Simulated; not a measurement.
# Sn4Rh8, r2SCAN: a self-consistent calculation at fixed positions

Program: an electronic-structure code (development build), plane waves with its own PAW datasets. The cell is a known structure type with other elements put in, at an estimated volume. It was generated, and needn't be a real material.

## Input

Lengths are in Å, energies in eV and positions fractional. Keys for the starting density, mixing and convergence are left out.

```yaml
crystal:
  lattice:
    - [8.13857, 0.0, 0.0]
    - [0.0, 5.848589, 0.0]
    - [0.0, 0.0, 4.300433]
  atoms:
    - { symbol: Sn, position: [0.605, 0.713, 0.25] }
    - { symbol: Sn, position: [0.395, 0.287, 0.75] }
    - { symbol: Sn, position: [0.105, 0.787, 0.75] }
    - { symbol: Sn, position: [0.895, 0.213, 0.25] }
    - { symbol: Rh, position: [0.207, 0.029, 0.25] }
    - { symbol: Rh, position: [0.793, 0.971, 0.75] }
    - { symbol: Rh, position: [0.707, 0.471, 0.75] }
    - { symbol: Rh, position: [0.293, 0.529, 0.25] }
    - { symbol: Rh, position: [0.571, 0.163, 0.25] }
    - { symbol: Rh, position: [0.429, 0.837, 0.75] }
    - { symbol: Rh, position: [0.071, 0.337, 0.75] }
    - { symbol: Rh, position: [0.929, 0.663, 0.25] }
kpoints:
  mp_grid: { grid: [3, 3, 4], shift: [0.5, 0.0, 0.5] }
magnetization:
  spin_polarized: false
scf:
  occupations: { method: methfessel_paxton, width: 0.0865 }
  lower_state_search: "off"
hamiltonian:
  pseudopotentials: { kind: paw }
  xc: r2scan
basis:
  ecutwfc: 500
```

## Result

- Free energy: -75480.2656 eV per cell, -6290.0221 eV per atom (its zero depends on the PAW datasets)
- Energy extrapolated to zero smearing: -75480.2654 eV per cell
- Valence electrons: 192
- k-points at the start of the run: 8
- Spin: not polarised

Electrons near each atom are the smooth valence density's integral over a sphere (radii in Å: Sn 1.40, Rh 1.40). The spheres may overlap, only waves up to 11 Å⁻¹ are summed, and the values aren't ionic charges.

| Atom | Electrons |
|---|---|
| Sn 1 | 12.45 |
| Sn 2 | 12.45 |
| Sn 3 | 12.45 |
| Sn 4 | 12.45 |
| Rh 5 | 16.16 |
| Rh 6 | 16.16 |
| Rh 7 | 16.16 |
| Rh 8 | 16.16 |
| Rh 9 | 16.27 |
| Rh 10 | 16.27 |
| Rh 11 | 16.27 |
| Rh 12 | 16.27 |

Long-wave Fourier components of the smooth valence density, as its integral over the cell times exp(-iG·r), in electrons:

| h k l | d, Å | Re | Im |
|---|---|---|---|
| 1 1 0 | 4.749 | -3.63 | 0.00 |
| 1 -1 0 | 4.749 | -3.63 | 0.00 |
| 2 0 0 | 4.069 | -1.95 | 0.00 |
| 1 0 1 | 3.802 | -3.14 | 0.00 |
| 1 0 -1 | 3.802 | 3.14 | 0.00 |
| 2 1 0 | 3.340 | -1.98 | 0.00 |
| 2 -1 0 | 3.340 | 1.98 | 0.00 |
| 1 1 1 | 3.188 | 6.21 | 0.00 |
| 1 1 -1 | 3.188 | -6.21 | 0.00 |
| 1 -1 1 | 3.188 | -6.21 | 0.00 |
| 1 -1 -1 | 3.188 | 6.21 | 0.00 |
| 0 2 0 | 2.924 | -8.47 | 0.00 |
| 1 2 0 | 2.752 | 9.96 | 0.00 |
| 1 -2 0 | 2.752 | -9.96 | 0.00 |

This state isn't known to be the ground state.
